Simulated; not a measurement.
# Cd2Hg2O4, r2SCAN: a self-consistent calculation at fixed positions

Program: an electronic-structure code (development build), plane waves with its own PAW datasets. The cell is a slab in vacuum. It was generated, and needn't be a real material.

## Input

Lengths are in Å, energies in eV and positions fractional. Keys for the starting density, mixing and convergence are left out.

```yaml
crystal:
  lattice:
    - [3.428019, 0.0, 0.0]
    - [0.118456, 5.855446, 0.0]
    - [0.0, 0.0, 18.57254]
  atoms:
    - { symbol: Cd, position: [0.481343, 0.987743, 0.133311] }
    - { symbol: Cd, position: [0.902389, 0.036416, 0.29127] }
    - { symbol: Hg, position: [0.6461, 0.472224, 0.059985] }
    - { symbol: Hg, position: [0.197341, 0.494756, 0.212085] }
    - { symbol: O, position: [0.423993, 0.222374, 0.026075] }
    - { symbol: O, position: [0.894142, 0.215407, 0.195599] }
    - { symbol: O, position: [0.917492, 0.809117, 0.065203] }
    - { symbol: O, position: [0.405273, 0.757248, 0.234102] }
kpoints:
  mp_grid: { grid: [5, 3, 1], shift: [0.5, 0.0, 0.0] }
magnetization:
  spin_polarized: false
scf:
  occupations: { method: fermi_dirac }
  lower_state_search: "off"
hamiltonian:
  pseudopotentials: { kind: paw }
  xc: r2scan
basis:
  ecutwfc: 500
```

## Result

- Free energy: -46456.1933 eV per cell, -5807.0242 eV per atom (its zero depends on the PAW datasets)
- Energy extrapolated to zero smearing: -46456.1110 eV per cell
- Valence electrons: 104
- k-points at the start of the run: 8
- Spin: not polarised

Electrons near each atom are the smooth valence density's integral over a sphere (radii in Å: Cd 1.40, Hg 1.40, O 0.95). The spheres may overlap, only waves up to 11 Å⁻¹ are summed, and the values aren't ionic charges.

| Atom | Electrons |
|---|---|
| Cd 1 | 18.61 |
| Cd 2 | 18.63 |
| Hg 3 | 19.00 |
| Hg 4 | 19.25 |
| O 5 | 5.62 |
| O 6 | 5.70 |
| O 7 | 5.46 |
| O 8 | 5.79 |

Long-wave Fourier components of the smooth valence density, as its integral over the cell times exp(-iG·r), in electrons:

| h k l | d, Å | Re | Im |
|---|---|---|---|
| 0 0 1 | 18.573 | 45.2 | -75.0 |
| 0 0 2 | 9.286 | -22.1 | -42.0 |
| 0 0 3 | 6.191 | -5.54 | 0.03 |
| 0 1 0 | 5.855 | 5.01 | -6.33 |
| 0 1 1 | 5.585 | -11.8 | -11.8 |
| 0 1 -1 | 5.585 | -6.21 | 5.98 |
| 0 1 2 | 4.953 | -11.3 | 6.28 |
| 0 1 -2 | 4.953 | -12.7 | -8.78 |
| 0 0 4 | 4.643 | 12.6 | -15.0 |
| 0 1 3 | 4.254 | 3.30 | -1.93 |
| 0 1 -3 | 4.254 | 1.08 | -6.86 |
| 0 0 5 | 3.715 | -4.79 | -21.8 |
| 0 1 4 | 3.638 | -16.0 | -12.0 |
| 0 1 -4 | 3.638 | -14.5 | 4.37 |

This state isn't known to be the ground state.
